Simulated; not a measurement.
# As4Pa2, PBE: a self-consistent calculation at fixed positions

Program: an electronic-structure code (development build), plane waves with its own PAW datasets. The cell matches entry 8000223 of the Crystallography Open Database, at 1.041 times its volume per atom.

## Input

Lengths are in Å, energies in eV and positions fractional. Keys for the starting density, mixing and convergence are left out.

```yaml
crystal:
  lattice:
    - [4.021779, 0.0, 0.0]
    - [0.0, 4.021779, 0.0]
    - [0.0, 0.0, 8.237146]
  atoms:
    - { symbol: As, position: [0.0, 0.5, 0.33] }
    - { symbol: As, position: [0.5, 0.0, 0.67] }
    - { symbol: As, position: [0.0, 0.0, 0.0] }
    - { symbol: As, position: [0.5, 0.5, 0.0] }
    - { symbol: Pa, position: [0.0, 0.5, 0.735] }
    - { symbol: Pa, position: [0.5, 0.0, 0.265] }
kpoints:
  mp_grid: { grid: [5, 5, 3], shift: [0.0, 0.0, 0.0] }
magnetization:
  spin_polarized: false
scf:
  occupations: { method: fermi_dirac }
  lower_state_search: "off"
hamiltonian:
  pseudopotentials: { kind: paw }
  xc: pbe
basis:
  ecutwfc: 420
```

## Result

- Free energy: -46725.4544 eV per cell, -7787.5757 eV per atom (its zero depends on the PAW datasets)
- Energy extrapolated to zero smearing: -46725.3846 eV per cell
- Valence electrons: 86
- k-points at the start of the run: 12
- Spin: not polarised

Electrons near each atom are the smooth valence density's integral over a sphere (radii in Å: As 1.40, Pa 1.40). The spheres may overlap, only waves up to 11 Å⁻¹ are summed, and the values aren't ionic charges.

| Atom | Electrons |
|---|---|
| As 1 | 14.23 |
| As 2 | 14.23 |
| As 3 | 14.14 |
| As 4 | 14.14 |
| Pa 5 | 9.70 |
| Pa 6 | 9.70 |

Long-wave Fourier components of the smooth valence density, as its integral over the cell times exp(-iG·r), in electrons:

| h k l | d, Å | Re | Im |
|---|---|---|---|
| 0 0 1 | 8.237 | 12.5 | 0.00 |
| 0 0 2 | 4.119 | -3.43 | 0.00 |
| 0 1 1 | 3.614 | 0.00 | 7.36 |
| 0 1 -1 | 3.614 | 0.00 | -7.36 |
| 1 0 1 | 3.614 | 0.00 | -7.36 |
| 1 0 -1 | 3.614 | 0.00 | 7.36 |
| 0 1 2 | 2.877 | 0.00 | -15.1 |
| 0 1 -2 | 2.877 | 0.00 | 15.1 |
| 1 0 2 | 2.877 | 0.00 | 15.1 |
| 1 0 -2 | 2.877 | 0.00 | -15.1 |
| 1 1 0 | 2.844 | -8.32 | 0.00 |
| 1 -1 0 | 2.844 | -8.32 | 0.00 |
| 0 0 3 | 2.746 | 39.8 | 0.00 |
| 1 1 1 | 2.688 | 28.2 | 0.00 |

This state isn't known to be the ground state.
